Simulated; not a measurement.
# BH3, r2SCAN0: a self-consistent calculation at fixed positions

Program: an electronic-structure code (development build), plane waves with its own PAW datasets. The system is an isolated atom, molecule or cluster in a periodic box.

## Input

Lengths are in Å, energies in eV and positions fractional. Keys for the starting density, mixing and convergence are left out.

```yaml
crystal:
  lattice:
    - [11.506978, 0.0, 0.0]
    - [0.0, 9.937112, 0.0]
    - [0.0, 0.0, 11.025467]
  atoms:
    - { symbol: B, position: [0.500554976, 0.50647652, 0.525593599], spin: 1.0 }
    - { symbol: H, position: [0.411526834, 0.515929993, 0.572846295] }
    - { symbol: H, position: [0.50526081, 0.516597097, 0.422067304] }
    - { symbol: H, position: [0.588473166, 0.483402903, 0.577932696] }
kpoints:
  mp_grid: { grid: [1, 1, 1], shift: [0, 0, 0] }
magnetization:
  spin_polarized: true
scf:
  occupations: { method: fermi_dirac }
hamiltonian:
  pseudopotentials: { kind: paw }
  xc: r2scan0
basis:
  ecutwfc: 500
total_charge: 1
```

## Result

- Free energy: -192.3070 eV per cell, -48.0768 eV per atom (its zero depends on the PAW datasets)
- Energy extrapolated to zero smearing: -192.3070 eV per cell
- Valence electrons: 5
- k-points at the start of the run: 1
- Spin: collinear
- Total spin moment of the cell: about 1.0 μB

Electrons near each atom are the smooth valence density's integral over a sphere (radii in Å: B 1.15, H 0.66). The spheres may overlap, only waves up to 11 Å⁻¹ are summed, and the values aren't ionic charges. The spin moments are the program's own, from other spheres that don't overlap.

| Atom | Electrons | Spin moment, μB |
|---|---|---|
| B 1 | 2.98 | 0.06 |
| H 2 | 0.79 | 0.02 |
| H 3 | 0.64 | 0.23 |
| H 4 | 0.69 | 0.13 |

Long-wave Fourier components of the smooth valence density, as its integral over the cell times exp(-iG·r), in electrons:

| h k l | d, Å | Re | Im |
|---|---|---|---|
| 1 0 0 | 11.507 | -4.56 | -0.02 |
| 0 0 1 | 11.025 | -4.53 | 0.81 |
| 0 1 0 | 9.937 | -4.78 | 0.18 |
| 1 0 1 | 7.961 | 4.17 | -0.66 |
| 1 0 -1 | 7.961 | 4.10 | 0.69 |
| 1 1 0 | 7.521 | 4.45 | -0.15 |
| 1 -1 0 | 7.521 | 4.26 | 0.18 |
| 0 1 1 | 7.381 | 4.35 | -0.93 |
| 0 1 -1 | 7.381 | 4.32 | 0.61 |
| 1 1 1 | 6.213 | -4.09 | 0.82 |
| 1 1 -1 | 6.213 | -3.99 | -0.55 |
| 1 -1 1 | 6.213 | -3.88 | 0.44 |
| 1 -1 -1 | 6.213 | -3.86 | -0.78 |
| 2 0 0 | 5.753 | 3.41 | 0.02 |

This state isn't known to be the ground state.
